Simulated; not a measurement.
# Ho2Bi2, r2SCAN: a self-consistent calculation at fixed positions

Program: an electronic-structure code (development build), plane waves with its own PAW datasets. The cell is strained, with displaced atoms. It was generated, and needn't be a real material.

## Input

Lengths are in Å, energies in eV and positions fractional. Keys for the starting density, mixing and convergence are left out.

```yaml
crystal:
  lattice:
    - [-6.447465, 3.333652, 3.259121]
    - [3.189821, 0.009908, 3.181391]
    - [3.160801, 3.168861, 0.038928]
  atoms:
    - { symbol: Ho, position: [0.009985, 0.978181, 0.064522] }
    - { symbol: Ho, position: [0.503652, 0.494044, 0.502296] }
    - { symbol: Bi, position: [0.159353, 0.726257, 0.727882] }
    - { symbol: Bi, position: [0.728604, 0.231566, 0.286711] }
kpoints:
  mp_grid: { grid: [3, 5, 5], shift: [0.0, 0.0, 0.0] }
magnetization:
  spin_polarized: false
scf:
  occupations: { method: fermi_dirac }
  lower_state_search: standard
hamiltonian:
  pseudopotentials: { kind: paw }
  xc: r2scan
basis:
  ecutwfc: 500
```

## Result

- Free energy: -47480.4361 eV per cell, -11870.1090 eV per atom (its zero depends on the PAW datasets)
- Energy extrapolated to zero smearing: -47480.0696 eV per cell
- Valence electrons: 72
- k-points at the start of the run: 38
- Spin: not polarised

Electrons near each atom are the smooth valence density's integral over a sphere (radii in Å: Ho 1.40, Bi 1.40). The spheres may overlap, only waves up to 11 Å⁻¹ are summed, and the values aren't ionic charges.

| Atom | Electrons |
|---|---|
| Ho 1 | 19.01 |
| Ho 2 | 18.79 |
| Bi 3 | 13.18 |
| Bi 4 | 13.05 |

Long-wave Fourier components of the smooth valence density, as its integral over the cell times exp(-iG·r), in electrons:

| h k l | d, Å | Re | Im |
|---|---|---|---|
| 1 0 0 | 7.538 | 5.47 | 1.23 |
| 1 -1 -1 | 3.837 | -0.56 | 3.83 |
| 0 1 0 | 3.821 | -0.41 | 1.51 |
| 0 0 1 | 3.809 | -4.91 | -5.79 |
| 2 0 0 | 3.769 | 17.1 | -14.3 |
| 0 1 1 | 3.694 | 11.1 | -5.38 |
| 1 -1 0 | 3.678 | 11.7 | -8.11 |
| 1 0 -1 | 3.634 | 11.8 | -2.46 |
| 1 0 1 | 3.206 | 41.6 | -2.16 |
| 2 -1 -1 | 3.199 | 41.4 | 10.6 |
| 1 1 0 | 3.190 | 42.6 | 8.94 |
| 1 1 1 | 2.963 | -6.49 | -7.06 |
| 2 -1 0 | 2.955 | -5.73 | -5.77 |
| 2 0 -1 | 2.915 | -3.32 | 1.55 |

This state isn't known to be the ground state.
